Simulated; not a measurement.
# RbS, PBE: a self-consistent calculation at fixed positions

Program: an electronic-structure code (development build), plane waves with its own PAW datasets. The cell matches entry 9008028 of the Crystallography Open Database, at 0.999 times its volume per atom.

## Input

Lengths are in Å, energies in eV and positions fractional. Keys for the starting density, mixing and convergence are left out.

```yaml
crystal:
  lattice:
    - [0.0, 3.46346384, 3.46346384]
    - [3.46346384, 0.0, 3.46346384]
    - [3.46346384, 3.46346384, 0.0]
  atoms:
    - { symbol: Rb, position: [0.0, 0.0, 0.0] }
    - { symbol: S, position: [0.5, 0.5, 0.5] }
kpoints:
  mp_grid: { grid: [5, 5, 5], shift: [0.0, 0.0, 0.0] }
magnetization:
  spin_polarized: false
scf:
  occupations: { method: methfessel_paxton, width: 0.1786 }
  lower_state_search: "off"
hamiltonian:
  pseudopotentials: { kind: paw }
  xc: pbe
basis:
  ecutwfc: 420
```

## Result

- Free energy: -4169.9578 eV per cell, -2084.9789 eV per atom (its zero depends on the PAW datasets)
- Energy extrapolated to zero smearing: -4169.9522 eV per cell
- Valence electrons: 15
- k-points at the start of the run: 10
- Spin: not polarised

Electrons near each atom are the smooth valence density's integral over a sphere (radii in Å: Rb 1.40, S 1.32). The spheres may overlap, only waves up to 11 Å⁻¹ are summed, and the values aren't ionic charges.

| Atom | Electrons |
|---|---|
| Rb 1 | 7.45 |
| S 2 | 5.00 |

Long-wave Fourier components of the smooth valence density, as the integral over the cell of the density times exp(-iG·r), in electrons:

| h k l | d, Å | Re | Im |
|---|---|---|---|
| 0 0 1 | 3.999 | 1.73 | 0.00 |
| 0 1 0 | 3.999 | 1.73 | 0.00 |
| 1 0 0 | 3.999 | 1.73 | 0.00 |
| 1 1 1 | 3.999 | 1.73 | 0.00 |
| 0 1 1 | 3.463 | 8.17 | 0.00 |
| 1 0 1 | 3.463 | 8.17 | 0.00 |
| 1 1 0 | 3.463 | 8.17 | 0.00 |
| 0 1 -1 | 2.449 | 4.64 | 0.00 |
| 1 0 -1 | 2.449 | 4.64 | 0.00 |
| 1 1 2 | 2.449 | 4.64 | 0.00 |
| 1 2 1 | 2.449 | 4.64 | 0.00 |
| 1 -1 0 | 2.449 | 4.64 | 0.00 |
| 2 1 1 | 2.449 | 4.64 | 0.00 |
| 0 1 2 | 2.088 | 1.18 | 0.00 |

This state isn't known to be the ground state.
